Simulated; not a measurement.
# Br4Rb2I2Pd, PBEsol: a self-consistent calculation at fixed positions

Program: an electronic-structure code (development build), plane waves with its own PAW datasets. The cell matches entry 1535202 of the Crystallography Open Database, at 1.046 times its volume per atom.

## Input

Lengths are in Å, energies in eV and positions fractional. Keys for the starting density, mixing and convergence are left out.

```yaml
crystal:
  lattice:
    - [-4.268298, 4.268298, 4.579415]
    - [4.268298, -4.268298, 4.579415]
    - [4.268298, 4.268298, -4.579415]
  atoms:
    - { symbol: Br, position: [0.2043, 0.2043, 0.4086] }
    - { symbol: Br, position: [0.2043, 0.7957, 0.0] }
    - { symbol: Br, position: [0.7957, 0.7957, 0.5914] }
    - { symbol: Br, position: [0.7957, 0.2043, 0.0] }
    - { symbol: Rb, position: [0.25, 0.75, 0.5] }
    - { symbol: Rb, position: [0.75, 0.25, 0.5] }
    - { symbol: I, position: [0.3473, 0.3473, 0.0] }
    - { symbol: I, position: [0.6527, 0.6527, 0.0] }
    - { symbol: Pd, position: [0.0, 0.0, 0.0] }
kpoints:
  mp_grid: { grid: [3, 3, 3], shift: [0.5, 0.5, 0.5] }
magnetization:
  spin_polarized: false
scf:
  occupations: { method: cold, width: 0.0673 }
  lower_state_search: "off"
hamiltonian:
  pseudopotentials: { kind: paw }
  xc: pbesol
basis:
  ecutwfc: 420
```

## Result

- Free energy: -39159.1581 eV per cell, -4351.0176 eV per atom (its zero depends on the PAW datasets)
- Energy extrapolated to zero smearing: -39159.1581 eV per cell
- Valence electrons: 98
- k-points at the start of the run: 6
- Spin: not polarised

Electrons near each atom are the smooth valence density's integral over a sphere (radii in Å: Br 1.40, Rb 1.40, I 1.40, Pd 1.40). The spheres may overlap, only waves up to 11 Å⁻¹ are summed, and the values aren't ionic charges.

| Atom | Electrons |
|---|---|
| Br 1 | 6.06 |
| Br 2 | 6.06 |
| Br 3 | 6.06 |
| Br 4 | 6.06 |
| Rb 5 | 7.42 |
| Rb 6 | 7.42 |
| I 7 | 15.00 |
| I 8 | 15.00 |
| Pd 9 | 17.28 |

Long-wave Fourier components of the smooth valence density, as its integral over the cell times exp(-iG·r), in electrons:

| h k l | d, Å | Re | Im |
|---|---|---|---|
| 0 1 0 | 6.245 | 5.60 | 0.00 |
| 0 1 -1 | 6.245 | 5.60 | 0.00 |
| 1 0 0 | 6.245 | 5.60 | 0.00 |
| 1 0 -1 | 6.245 | 5.60 | 0.00 |
| 0 0 1 | 6.036 | 33.0 | 0.00 |
| 1 -1 0 | 6.036 | 33.0 | 0.00 |
| 1 1 -1 | 4.579 | 12.5 | 0.00 |
| 1 -1 1 | 4.268 | 36.0 | 0.00 |
| 1 -1 -1 | 4.268 | 36.0 | 0.00 |
| 0 2 -1 | 3.648 | 16.6 | 0.00 |
| 1 1 0 | 3.648 | 16.6 | 0.00 |
| 1 1 -2 | 3.648 | 16.6 | 0.00 |
| 2 0 -1 | 3.648 | 16.6 | 0.00 |
| 0 1 1 | 3.524 | -3.74 | 0.00 |

This state isn't known to be the ground state.
